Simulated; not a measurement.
# La2In2Pd4, a composed functional: a self-consistent calculation at fixed positions

Program: an electronic-structure code (development build), plane waves with its own PAW datasets. The cell is strained, with displaced atoms. It was generated, and needn't be a real material.

## Input

Lengths are in Å, energies in eV and positions fractional. Keys for the starting density, mixing and convergence are left out.

```yaml
crystal:
  lattice:
    - [2.328473, 4.054896, -0.067456]
    - [-2.340063, 4.061588, -0.026391]
    - [-0.082704, -0.109124, 9.524222]
  atoms:
    - { symbol: La, position: [0.373597, 0.343446, 0.257336] }
    - { symbol: La, position: [0.616174, 0.706592, 0.724679] }
    - { symbol: In, position: [0.012627, 0.002212, 0.009315] }
    - { symbol: In, position: [0.006938, 0.013994, 0.513675] }
    - { symbol: Pd, position: [0.289948, 0.290484, 0.574183] }
    - { symbol: Pd, position: [0.677254, 0.653802, 0.069285] }
    - { symbol: Pd, position: [0.376498, 0.305352, 0.94973] }
    - { symbol: Pd, position: [0.647392, 0.645539, 0.406343] }
kpoints:
  mp_grid: { grid: [5, 5, 2], shift: [0.0, 0.5, 0.5] }
magnetization:
  spin_polarized: false
scf:
  occupations: { method: fermi_dirac }
  lower_state_search: "off"
hamiltonian:
  pseudopotentials: { kind: paw }
  xc: { exchange: r2scan, correlation: pbesol }
basis:
  ecutwfc: 500
```

## Result

- Free energy: -51772.5889 eV per cell, -6471.5736 eV per atom (its zero depends on the PAW datasets)
- Energy extrapolated to zero smearing: -51772.5160 eV per cell
- Valence electrons: 120
- k-points at the start of the run: 25
- Spin: not polarised

Electrons near each atom are the smooth valence density's integral over a sphere (radii in Å: La 1.40, In 1.40, Pd 1.40). The spheres may overlap, only waves up to 11 Å⁻¹ are summed, and the values aren't ionic charges.

| Atom | Electrons |
|---|---|
| La 1 | 8.24 |
| La 2 | 8.21 |
| In 3 | 11.58 |
| In 4 | 11.74 |
| Pd 5 | 17.54 |
| Pd 6 | 17.36 |
| Pd 7 | 17.37 |
| Pd 8 | 17.40 |

Long-wave Fourier components of the smooth valence density, as the integral over the cell of the density times exp(-iG·r), in electrons:

| h k l | d, Å | Re | Im |
|---|---|---|---|
| 0 0 1 | 9.521 | 0.30 | -3.51 |
| 0 0 2 | 4.761 | 43.2 | -5.34 |
| 1 1 0 | 4.057 | -14.1 | -7.91 |
| 0 1 0 | 4.052 | -11.2 | -4.33 |
| 1 0 0 | 4.041 | -18.3 | -1.05 |
| 1 1 -1 | 3.764 | 11.5 | 10.3 |
| 1 0 -1 | 3.756 | -16.6 | 1.40 |
| 0 1 1 | 3.733 | 9.82 | 7.52 |
| 0 1 -1 | 3.723 | -11.9 | -5.90 |
| 1 1 1 | 3.702 | -6.11 | 3.57 |
| 1 0 1 | 3.684 | 8.51 | 6.58 |
| 0 0 3 | 3.174 | 13.4 | -0.70 |
| 1 1 -2 | 3.124 | 3.67 | -6.54 |
| 1 0 -2 | 3.122 | 10.4 | 3.15 |

This state isn't known to be the ground state.
